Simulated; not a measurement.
# PdLi2O2, r2SCAN: a self-consistent calculation at fixed positions

Program: an electronic-structure code (development build), plane waves with its own PAW datasets. The cell is strained, with displaced atoms. It was generated, and needn't be a real material.

## Input

Lengths are in Å, energies in eV and positions fractional. Keys for the starting density, mixing and convergence are left out.

```yaml
crystal:
  lattice:
    - [-0.032921, 2.976998, -0.025064]
    - [3.821657, -0.041386, -0.020085]
    - [1.919485, 1.507209, -4.84809]
  atoms:
    - { symbol: Pd, position: [0.019487, 0.027146, 0.98887] }
    - { symbol: Li, position: [0.26234, 0.258464, 0.473943] }
    - { symbol: Li, position: [0.704533, 0.727594, 0.540857] }
    - { symbol: O, position: [0.645287, 0.148683, 0.723158] }
    - { symbol: O, position: [0.346346, 0.863692, 0.301333] }
kpoints:
  mp_grid: { grid: [6, 5, 4], shift: [0.0, 0.0, 0.5] }
magnetization:
  spin_polarized: false
scf:
  occupations: { method: fermi_dirac }
  lower_state_search: "off"
hamiltonian:
  pseudopotentials: { kind: paw }
  xc: r2scan
basis:
  ecutwfc: 500
```

## Result

- Free energy: -8534.9716 eV per cell, -1706.9943 eV per atom (its zero depends on the PAW datasets)
- Energy extrapolated to zero smearing: -8534.9715 eV per cell
- Valence electrons: 36
- k-points at the start of the run: 60
- Spin: not polarised

Electrons near each atom are the smooth valence density's integral over a sphere (radii in Å: Pd 1.40, Li 1.40, O 0.95). The spheres may overlap, only waves up to 11 Å⁻¹ are summed, and the values aren't ionic charges.

| Atom | Electrons |
|---|---|
| Pd 1 | 17.59 |
| Li 2 | 3.71 |
| Li 3 | 3.75 |
| O 4 | 5.77 |
| O 5 | 5.70 |

Long-wave Fourier components of the smooth valence density, as the integral over the cell of the density times exp(-iG·r), in electrons:

| h k l | d, Å | Re | Im |
|---|---|---|---|
| 0 0 1 | 4.825 | 7.68 | 1.43 |
| 0 1 1 | 3.566 | 18.3 | -2.02 |
| 0 1 0 | 3.539 | 18.4 | -2.41 |
| 1 0 1 | 2.857 | 5.53 | -0.30 |
| 1 0 0 | 2.831 | 5.30 | -1.57 |
| 0 1 2 | 2.474 | 3.67 | 1.05 |
| 0 1 -1 | 2.448 | 3.23 | -2.46 |
| 0 0 2 | 2.412 | 5.99 | 2.10 |
| 1 -1 0 | 2.373 | 5.17 | 0.17 |
| 1 1 1 | 2.323 | 4.86 | -1.02 |
| 1 0 2 | 2.203 | 15.6 | -0.63 |
| 1 0 -1 | 2.167 | 15.8 | -0.81 |
| 1 -1 1 | 2.135 | 6.40 | 0.91 |
| 1 -1 -1 | 2.124 | 7.07 | -0.21 |

This state isn't known to be the ground state.
